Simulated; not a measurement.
# Cu4CdHo, PBE: a self-consistent calculation at fixed positions

Program: an electronic-structure code (development build), plane waves with its own PAW datasets. The cell is a slab in vacuum. It was generated, and needn't be a real material.

## Input

Lengths are in Å, energies in eV and positions fractional. Keys for the starting density, mixing and convergence are left out.

```yaml
crystal:
  lattice:
    - [5.212666, 0.0, 0.0]
    - [-2.533018, -4.455506, 0.0]
    - [0.0, 0.0, 19.68519612]
  atoms:
    - { symbol: Cu, position: [0.662268, 0.866934, 0.56224041], spin: 1.0 }
    - { symbol: Cu, position: [0.500494, 0.533261, 0.45694068], spin: 1.0 }
    - { symbol: Cu, position: [0.186987, 0.380238, 0.56820344], spin: 1.0 }
    - { symbol: Cu, position: [0.658531, 0.372406, 0.56371113], spin: 1.0 }
    - { symbol: Cd, position: [0.174672, 0.872993, 0.48536526] }
    - { symbol: Ho, position: [0.804919, 0.197413, 0.43179656], spin: 4.0 }
kpoints:
  mp_grid: { grid: [4, 4, 1], shift: [0.0, 0.5, 0.0] }
magnetization:
  spin_polarized: true
  magnetic_field: -6.45
scf:
  occupations: { method: fermi_dirac }
hamiltonian:
  pseudopotentials: { kind: paw }
  xc: pbe
efield:
  axis: 3
  dipole_correction: true
  amplitude: -0.035
basis:
  ecutwfc: 420
```

## Result

- Free energy: -46072.2569 eV per cell, -7678.7095 eV per atom (its zero depends on the PAW datasets)
- Energy extrapolated to zero smearing: -46072.1536 eV per cell
- Valence electrons: 117
- k-points at the start of the run: 8
- Spin: collinear
- Total spin moment of the cell: about -3.5 μB

Electrons near each atom are the smooth valence density's integral over a sphere (radii in Å: Cu 1.40, Cd 1.40, Ho 1.40). The spheres may overlap, only waves up to 11 Å⁻¹ are summed, and the values aren't ionic charges. The spin moments are the program's own, from other spheres that don't overlap.

| Atom | Electrons | Spin moment, μB |
|---|---|---|
| Cu 1 | 18.40 | 0.00 |
| Cu 2 | 18.41 | 0.00 |
| Cu 3 | 18.32 | 0.00 |
| Cu 4 | 18.39 | 0.00 |
| Cd 5 | 18.74 | 0.00 |
| Ho 6 | 18.84 | -3.41 |

Long-wave Fourier components of the smooth valence density, as its integral over the cell times exp(-iG·r), in electrons:

| h k l | d, Å | Re | Im |
|---|---|---|---|
| 0 0 1 | 19.685 | -109 | 6.97 |
| 0 0 2 | 9.843 | 85.8 | -12.2 |
| 0 0 3 | 6.562 | -53.6 | 14.3 |
| 0 0 4 | 4.921 | 18.7 | -12.5 |
| 1 0 0 | 4.532 | -15.0 | 13.8 |
| 1 -1 0 | 4.467 | 4.96 | 13.5 |
| 0 1 0 | 4.455 | -12.1 | -11.4 |
| 1 0 1 | 4.416 | 14.7 | -14.3 |
| 1 0 -1 | 4.416 | 13.5 | -9.01 |
| 1 -1 1 | 4.356 | -7.47 | -7.09 |
| 1 -1 -1 | 4.356 | -2.44 | -15.2 |
| 0 1 1 | 4.346 | 11.1 | 4.96 |
| 0 1 -1 | 4.346 | 10.5 | 13.2 |
| 1 0 2 | 4.116 | -11.9 | 10.2 |

This state isn't known to be the ground state. An open f shell has many self-consistent states, and a run often ends in a higher one.
